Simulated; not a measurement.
# S2SrCr, r2SCANh: a self-consistent calculation at fixed positions

Program: an electronic-structure code (development build), plane waves with its own PAW datasets. The cell is a known structure type with other elements put in, at an estimated volume. It was generated, and needn't be a real material.

## Input

Lengths are in Å, energies in eV and positions fractional. Keys for the starting density, mixing and convergence are left out.

```yaml
crystal:
  lattice:
    - [3.524565, 0.0, 0.0]
    - [-1.762283, 3.052363, 0.0]
    - [0.0, -2.034905, 6.871178]
  atoms:
    - { symbol: S, position: [0.276, 0.552, 0.828] }
    - { symbol: S, position: [0.724, 0.448, 0.172] }
    - { symbol: Sr, position: [0.5, 0.0, 0.5] }
    - { symbol: Cr, position: [0.0, 0.0, 0.0], spin: 3.0 }
kpoints:
  mp_grid: { grid: [4, 4, 2], shift: [0, 0, 0] }
magnetization:
  spin_polarized: true
scf:
  occupations: { method: fermi_dirac }
hamiltonian:
  pseudopotentials: { kind: paw }
  xc: r2scanh
basis:
  ecutwfc: 500
```

## Result

The hybrid ran on the mesh above. Its free energy and density were then corrected to a 6×6×3 mesh, by adding the change that an r2SCAN run showed between the two meshes.

- Free energy: -8753.2704 eV per cell, -2188.3176 eV per atom (its zero depends on the PAW datasets)
- Valence electrons: 36
- k-points at the start of the run: 14
- Spin: collinear
- Total spin moment of the cell: about 2.3 μB

Electrons near each atom are the smooth valence density's integral over a sphere (radii in Å: S 1.32, Sr 1.40, Cr 1.40). The spheres may overlap, only waves up to 11 Å⁻¹ are summed, and the values aren't ionic charges. The spin moments are the program's own, from other spheres that don't overlap.

| Atom | Electrons | Spin moment, μB |
|---|---|---|
| S 1 | 5.61 | -0.05 |
| S 2 | 5.61 | -0.05 |
| Sr 3 | 8.15 | -0.16 |
| Cr 4 | 13.64 | 2.83 |

Long-wave Fourier components of the smooth valence density, as its integral over the cell times exp(-iG·r), in electrons:

| h k l | d, Å | Re | Im |
|---|---|---|---|
| 0 0 1 | 6.871 | 9.35 | 0.00 |
| 0 0 2 | 3.436 | 11.8 | 0.00 |
| 1 0 0 | 3.019 | 3.90 | 0.00 |
| 1 -1 0 | 3.019 | 3.90 | 0.00 |
| 0 1 -1 | 3.019 | 3.90 | 0.00 |
| 0 1 0 | 2.927 | 8.80 | 0.00 |
| 1 0 -1 | 2.927 | 8.81 | 0.00 |
| 1 -1 1 | 2.927 | 8.81 | 0.00 |
| 1 0 1 | 2.626 | 15.7 | 0.00 |
| 1 -1 -1 | 2.626 | 15.7 | 0.00 |
| 0 1 -2 | 2.626 | 15.7 | 0.00 |
| 1 0 -2 | 2.453 | 2.10 | 0.00 |
| 1 -1 2 | 2.453 | 2.10 | 0.00 |
| 0 1 1 | 2.453 | 2.10 | 0.00 |

This state isn't known to be the ground state. A hybrid can settle in a wrong state on a partly filled d or f shell, so these values are doubtful.
